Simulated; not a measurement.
# Mg2Dy4Si4, LDA: a self-consistent calculation at fixed positions

Program: an electronic-structure code (development build), plane waves with its own PAW datasets. The cell is disordered. It was generated, and needn't be a real material.

## Input

Lengths are in Å, energies in eV and positions fractional. Keys for the starting density, mixing and convergence are left out.

```yaml
crystal:
  lattice:
    - [5.153315, -0.903429, 0.11055]
    - [-0.253988, 5.971125, 0.429369]
    - [-0.063002, 1.445109, 7.389399]
  symmetry: { detect: false, time_reversal: true }
  atoms:
    - { symbol: Mg, position: [0.893716, 0.491286, 0.273843] }
    - { symbol: Mg, position: [0.425403, 0.568906, 0.349479] }
    - { symbol: Dy, position: [0.098411, 0.083276, 0.506008], spin: 5.0 }
    - { symbol: Dy, position: [0.721037, 0.364071, 0.668028], spin: 5.0 }
    - { symbol: Dy, position: [0.225398, 0.971428, 0.115307], spin: 5.0 }
    - { symbol: Dy, position: [0.502407, 0.794072, 0.761019], spin: 5.0 }
    - { symbol: Si, position: [0.974211, 0.663933, 0.877842] }
    - { symbol: Si, position: [0.215305, 0.332632, 0.79718] }
    - { symbol: Si, position: [0.811536, 0.248157, 0.046671] }
    - { symbol: Si, position: [0.244402, 0.453693, 0.069215] }
kpoints:
  mp_grid: { grid: [4, 3, 3], shift: [0.0, 0.0, 0.0] }
magnetization:
  spin_polarized: true
scf:
  occupations: { method: gaussian, width: 0.2714 }
  lower_state_search: "off"
hamiltonian:
  pseudopotentials: { kind: paw }
  xc: lda
basis:
  ecutwfc: 420
```

## Result

- Free energy: -47798.9226 eV per cell, -4779.8923 eV per atom (its zero depends on the PAW datasets)
- Energy extrapolated to zero smearing: -47798.0365 eV per cell
- Valence electrons: 116
- k-points at the start of the run: 19
- Spin: collinear
- Total spin moment of the cell: about 9.6 μB

Electrons near each atom are the smooth valence density's integral over a sphere (radii in Å: Mg 1.40, Dy 1.40, Si 1.40). The spheres may overlap, only waves up to 11 Å⁻¹ are summed, and the values aren't ionic charges. The spin moments are the program's own, from other spheres that don't overlap.

| Atom | Electrons | Spin moment, μB |
|---|---|---|
| Mg 1 | 9.30 | 0.00 |
| Mg 2 | 9.16 | 0.00 |
| Dy 3 | 17.89 | 4.62 |
| Dy 4 | 18.08 | 4.73 |
| Dy 5 | 17.97 | -4.62 |
| Dy 6 | 18.00 | 4.66 |
| Si 7 | 3.59 | 0.00 |
| Si 8 | 3.54 | -0.01 |
| Si 9 | 3.43 | 0.00 |
| Si 10 | 3.81 | 0.00 |

Long-wave Fourier components of the smooth valence density, as its integral over the cell times exp(-iG·r), in electrons:

| h k l | d, Å | Re | Im |
|---|---|---|---|
| 0 0 1 | 7.262 | -9.60 | 9.05 |
| 0 1 0 | 5.648 | 2.58 | -2.47 |
| 0 1 1 | 5.167 | 5.09 | 12.0 |
| 1 0 0 | 5.110 | -0.21 | -10.3 |
| 1 -1 0 | 4.272 | -0.89 | -9.98 |
| 1 0 1 | 4.254 | -24.3 | -26.6 |
| 1 0 -1 | 4.108 | 14.8 | 8.56 |
| 1 -1 -1 | 3.988 | -1.64 | 2.98 |
| 0 1 -1 | 3.979 | 6.51 | 13.3 |
| 0 0 2 | 3.631 | -14.2 | -15.3 |
| 0 1 2 | 3.503 | 10.1 | -30.5 |
| 1 1 0 | 3.440 | 18.5 | -47.9 |
| 1 -1 1 | 3.438 | -24.3 | -11.4 |
| 1 1 1 | 3.360 | -6.33 | 8.39 |

This state isn't known to be the ground state. An open f shell has many self-consistent states, and a run often ends in a higher one.
